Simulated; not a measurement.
# La2B6Os2, a composed functional: a self-consistent calculation at fixed positions

Program: an electronic-structure code (development build), plane waves with its own PAW datasets. The cell is a known structure type with other elements put in, at an estimated volume. It was generated, and needn't be a real material.

## Input

Lengths are in Å, energies in eV and positions fractional. Keys for the starting density, mixing and convergence are left out.

```yaml
crystal:
  lattice:
    - [5.23187786, 0.0, 0.0]
    - [-2.61593893, 4.53094169, 0.0]
    - [0.0, 0.0, 5.2442296]
  atoms:
    - { symbol: La, position: [0.3333, 0.6667, 0.25] }
    - { symbol: La, position: [0.6666, 0.3333, 0.75] }
    - { symbol: B, position: [0.774, 0.548, 0.25] }
    - { symbol: B, position: [0.226, 0.774, 0.75] }
    - { symbol: B, position: [0.452, 0.226, 0.25] }
    - { symbol: B, position: [0.226, 0.452, 0.75] }
    - { symbol: B, position: [0.774, 0.226, 0.25] }
    - { symbol: B, position: [0.548, 0.774, 0.75] }
    - { symbol: Os, position: [0.0, 0.0, 0.0] }
    - { symbol: Os, position: [0.0, 0.0, 0.5] }
kpoints:
  mp_grid: { grid: [4, 4, 4], shift: [0.0, 0.0, 0.5] }
magnetization:
  spin_polarized: false
scf:
  occupations: { method: fermi_dirac, width: 0.0148 }
  lower_state_search: "off"
hamiltonian:
  pseudopotentials: { kind: paw }
  xc: { exchange: { pbe: 0.64, rpbe: 0.36 }, correlation: pbe }
basis:
  ecutwfc: 420
```

## Result

- Free energy: -36225.0032 eV per cell, -3622.5003 eV per atom (its zero depends on the PAW datasets)
- Energy extrapolated to zero smearing: -36225.0013 eV per cell
- Valence electrons: 72
- k-points at the start of the run: 14
- Spin: not polarised

Electrons near each atom are the smooth valence density's integral over a sphere (radii in Å: La 1.40, B 1.15, Os 1.40). The spheres may overlap, only waves up to 11 Å⁻¹ are summed, and the values aren't ionic charges.

| Atom | Electrons |
|---|---|
| La 1 | 8.49 |
| La 2 | 8.49 |
| B 3 | 3.18 |
| B 4 | 3.18 |
| B 5 | 3.18 |
| B 6 | 3.18 |
| B 7 | 3.18 |
| B 8 | 3.18 |
| Os 9 | 14.88 |
| Os 10 | 14.88 |

Long-wave Fourier components of the smooth valence density, as its integral over the cell times exp(-iG·r), in electrons:

| h k l | d, Å | Re | Im |
|---|---|---|---|
| 0 1 0 | 4.531 | 14.8 | 0.00 |
| 1 0 0 | 4.531 | 14.8 | 0.00 |
| 1 -1 0 | 4.531 | 14.8 | 0.00 |
| 0 1 1 | 3.429 | 3.01 | 0.00 |
| 0 1 -1 | 3.429 | -3.01 | 0.00 |
| 1 0 1 | 3.429 | -3.01 | 0.00 |
| 1 0 -1 | 3.429 | 3.01 | 0.00 |
| 1 -1 1 | 3.429 | 3.01 | 0.00 |
| 1 -1 -1 | 3.429 | -3.01 | 0.00 |
| 0 0 2 | 2.622 | 2.56 | 0.00 |
| 1 1 0 | 2.616 | 21.8 | 0.00 |
| 1 -2 0 | 2.616 | 21.8 | 0.00 |
| 2 -1 0 | 2.616 | 21.8 | 0.00 |
| 0 1 2 | 2.269 | 15.9 | 0.00 |

This state isn't known to be the ground state.
